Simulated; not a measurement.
# Cl8Tl2PdHg2, r2SCAN: a self-consistent calculation at fixed positions

Program: an electronic-structure code (development build), plane waves with its own PAW datasets. The cell is a slab in vacuum. It was generated, and needn't be a real material.

## Input

Lengths are in Å, energies in eV and positions fractional. Keys for the starting density, mixing and convergence are left out.

```yaml
crystal:
  lattice:
    - [9.573447, 0.0, 0.0]
    - [-2.041119, -6.11496, 0.0]
    - [0.0, 0.0, 16.162581]
  atoms:
    - { symbol: Cl, position: [0.241977, 0.225531, 0.235979] }
    - { symbol: Cl, position: [0.617971, 0.466928, 0.279528] }
    - { symbol: Tl, position: [0.153526, 0.459354, 0.052937] }
    - { symbol: Tl, position: [0.796821, 0.760426, 0.120712] }
    - { symbol: Pd, position: [0.920959, 0.339431, 0.258206] }
    - { symbol: Cl, position: [0.492742, 0.396921, 0.046245] }
    - { symbol: Cl, position: [0.454833, 0.848465, 0.130477] }
    - { symbol: Hg, position: [0.314266, 0.546692, 0.307335] }
    - { symbol: Hg, position: [0.534328, 0.138095, 0.215278] }
    - { symbol: Cl, position: [0.131178, 0.972377, 0.040026] }
    - { symbol: Cl, position: [0.777716, 0.012389, 0.293035] }
    - { symbol: Cl, position: [0.840579, 0.258989, 0.127705] }
    - { symbol: Cl, position: [0.061412, 0.644734, 0.219507] }
kpoints:
  mp_grid: { grid: [2, 3, 1], shift: [0.5, 0.5, 0.0] }
magnetization:
  spin_polarized: false
scf:
  occupations: { method: fermi_dirac }
  lower_state_search: "off"
hamiltonian:
  pseudopotentials: { kind: paw }
  xc: r2scan
basis:
  ecutwfc: 500
```

## Result

- Free energy: -66232.8243 eV per cell, -5094.8326 eV per atom (its zero depends on the PAW datasets)
- Energy extrapolated to zero smearing: -66232.6950 eV per cell
- Valence electrons: 140
- k-points at the start of the run: 3
- Spin: not polarised

Electrons near each atom are the smooth valence density's integral over a sphere (radii in Å: Cl 1.28, Tl 1.40, Pd 1.40, Hg 1.40). The spheres may overlap, only waves up to 11 Å⁻¹ are summed, and the values aren't ionic charges.

| Atom | Electrons |
|---|---|
| Cl 1 | 6.22 |
| Cl 2 | 6.26 |
| Tl 3 | 11.09 |
| Tl 4 | 11.10 |
| Pd 5 | 17.58 |
| Cl 6 | 6.08 |
| Cl 7 | 6.25 |
| Hg 8 | 18.48 |
| Hg 9 | 18.67 |
| Cl 10 | 6.09 |
| Cl 11 | 6.30 |
| Cl 12 | 6.24 |
| Cl 13 | 6.37 |

Long-wave Fourier components of the smooth valence density, as its integral over the cell times exp(-iG·r), in electrons:

| h k l | d, Å | Re | Im |
|---|---|---|---|
| 0 0 1 | 16.163 | 39.1 | -108 |
| 1 0 0 | 9.081 | -2.87 | -3.12 |
| 0 0 2 | 8.081 | -50.7 | -30.0 |
| 1 0 1 | 7.917 | 7.82 | 4.88 |
| 1 0 -1 | 7.917 | 1.09 | -5.92 |
| 0 1 0 | 6.115 | -21.8 | -20.3 |
| 1 0 2 | 6.037 | 19.1 | -12.4 |
| 1 0 -2 | 6.037 | -2.58 | -8.11 |
| 1 -1 0 | 6.034 | -15.5 | 17.5 |
| 0 1 1 | 5.719 | -17.7 | 14.7 |
| 0 1 -1 | 5.719 | 20.9 | -17.3 |
| 1 -1 1 | 5.653 | 16.0 | 13.2 |
| 1 -1 -1 | 5.653 | -13.9 | -25.3 |
| 0 0 3 | 5.388 | 7.74 | 23.4 |

This state isn't known to be the ground state.
